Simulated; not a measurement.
# Pd4Pr2, PBE: a self-consistent calculation at fixed positions

Program: an electronic-structure code (development build), plane waves with its own PAW datasets. The cell is a known structure type with other elements put in, at an estimated volume. It was generated, and needn't be a real material.

## Input

Lengths are in Å, energies in eV and positions fractional. Keys for the starting density, mixing and convergence are left out.

```yaml
crystal:
  lattice:
    - [-5.800574, 0.0, 0.0]
    - [0.0, 0.0, 4.267565]
    - [0.0, 5.013353, 2.133782]
  atoms:
    - { symbol: Pd, position: [0.75, 0.62, 0.76] }
    - { symbol: Pd, position: [0.25, 0.38, 0.24] }
    - { symbol: Pd, position: [0.0, 0.0, 0.0] }
    - { symbol: Pd, position: [0.5, 0.0, 0.0] }
    - { symbol: Pr, position: [0.75, 0.33, 0.34] }
    - { symbol: Pr, position: [0.25, 0.67, 0.66] }
kpoints:
  mp_grid: { grid: [3, 5, 4], shift: [0.5, 0.5, 0.0] }
magnetization:
  spin_polarized: false
scf:
  occupations: { method: gaussian, width: 0.0644 }
  lower_state_search: "off"
hamiltonian:
  pseudopotentials: { kind: paw }
  xc: pbe
basis:
  ecutwfc: 420
```

## Result

- Free energy: -41763.6284 eV per cell, -6960.6047 eV per atom (its zero depends on the PAW datasets)
- Energy extrapolated to zero smearing: -41763.5973 eV per cell
- Valence electrons: 98
- k-points at the start of the run: 22
- Spin: not polarised

Electrons near each atom are the smooth valence density's integral over a sphere (radii in Å: Pd 1.40, Pr 1.40). The spheres may overlap, only waves up to 11 Å⁻¹ are summed, and the values aren't ionic charges.

| Atom | Electrons |
|---|---|
| Pd 1 | 17.35 |
| Pd 2 | 17.35 |
| Pd 3 | 17.25 |
| Pd 4 | 17.25 |
| Pr 5 | 10.44 |
| Pr 6 | 10.44 |

Long-wave Fourier components of the smooth valence density, as its integral over the cell times exp(-iG·r), in electrons:

| h k l | d, Å | Re | Im |
|---|---|---|---|
| 0 0 1 | 5.013 | 22.6 | 0.00 |
| 0 1 0 | 3.927 | 0.18 | 0.00 |
| 0 1 1 | 3.927 | 0.18 | 0.00 |
| 1 0 1 | 3.793 | -14.7 | 0.00 |
| 1 0 -1 | 3.793 | 14.7 | 0.00 |
| 1 1 0 | 3.252 | -6.06 | 0.00 |
| 1 -1 0 | 3.252 | 6.06 | 0.00 |
| 1 1 1 | 3.252 | 6.06 | 0.00 |
| 1 -1 -1 | 3.252 | -6.06 | 0.00 |
| 2 0 0 | 2.900 | -10.6 | 0.00 |
| 0 1 -1 | 2.631 | 42.9 | 0.00 |
| 0 1 2 | 2.631 | 42.9 | 0.00 |
| 2 0 1 | 2.510 | 23.0 | 0.00 |
| 2 0 -1 | 2.510 | 23.0 | 0.00 |

This state isn't known to be the ground state.
